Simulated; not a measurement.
# Ag2P2K4, PBE: a self-consistent calculation at fixed positions

Program: an electronic-structure code (development build), plane waves with its own PAW datasets. The cell is a known structure type with other elements put in, then strained and with its atoms displaced. It was generated, and needn't be a real material.

## Input

Lengths are in Å, energies in eV and positions fractional. Keys for the starting density, mixing and convergence are left out.

```yaml
crystal:
  lattice:
    - [4.969034, 3.611527, -0.034152]
    - [4.977701, -3.622998, 0.043172]
    - [-0.005685, 0.064494, -6.183509]
  atoms:
    - { symbol: Ag, position: [0.518112, 0.504992, 0.002347] }
    - { symbol: Ag, position: [0.524372, 0.531945, 0.512682] }
    - { symbol: P, position: [0.249031, 0.735481, 0.769255] }
    - { symbol: P, position: [0.75998, 0.230246, 0.273133] }
    - { symbol: K, position: [0.720245, 0.952612, 0.736256] }
    - { symbol: K, position: [0.336594, 0.006194, 0.255852] }
    - { symbol: K, position: [0.981707, 0.685109, 0.233045] }
    - { symbol: K, position: [0.07587, 0.333617, 0.745942] }
kpoints:
  mp_grid: { grid: [3, 3, 3], shift: [0.0, 0.5, 0.5] }
magnetization:
  spin_polarized: false
scf:
  occupations: { method: fermi_dirac }
  lower_state_search: "off"
hamiltonian:
  pseudopotentials: { kind: paw }
  xc: pbe
basis:
  ecutwfc: 420
```

## Result

- Free energy: -22846.0283 eV per cell, -2855.7535 eV per atom (its zero depends on the PAW datasets)
- Energy extrapolated to zero smearing: -22846.0282 eV per cell
- Valence electrons: 84
- k-points at the start of the run: 14
- Spin: not polarised

Electrons near each atom are the smooth valence density's integral over a sphere (radii in Å: Ag 1.40, P 1.39, K 1.40). The spheres may overlap, only waves up to 11 Å⁻¹ are summed, and the values aren't ionic charges.

| Atom | Electrons |
|---|---|
| Ag 1 | 18.16 |
| Ag 2 | 18.20 |
| P 3 | 4.61 |
| P 4 | 4.41 |
| K 5 | 7.86 |
| K 6 | 7.86 |
| K 7 | 7.86 |
| K 8 | 7.87 |

Long-wave Fourier components of the smooth valence density, as the integral over the cell of the density times exp(-iG·r), in electrons:

| h k l | d, Å | Re | Im |
|---|---|---|---|
| 0 0 1 | 6.183 | -0.36 | 1.13 |
| 0 1 0 | 5.856 | -25.5 | 6.18 |
| 1 0 0 | 5.844 | -24.5 | 2.88 |
| 1 1 0 | 4.973 | 22.3 | -4.80 |
| 0 1 -1 | 4.291 | -4.10 | 1.55 |
| 1 0 1 | 4.281 | -1.27 | -1.31 |
| 0 1 1 | 4.214 | 1.36 | -3.74 |
| 1 0 -1 | 4.213 | 2.54 | -2.00 |
| 1 1 -1 | 3.878 | 2.59 | 4.01 |
| 1 1 1 | 3.872 | -0.73 | 2.64 |
| 1 -1 0 | 3.617 | 18.9 | 1.19 |
| 1 -1 1 | 3.151 | -19.9 | 2.47 |
| 1 -1 -1 | 3.093 | 19.5 | -7.75 |
| 0 0 2 | 3.091 | 1.32 | -3.25 |

This state isn't known to be the ground state.
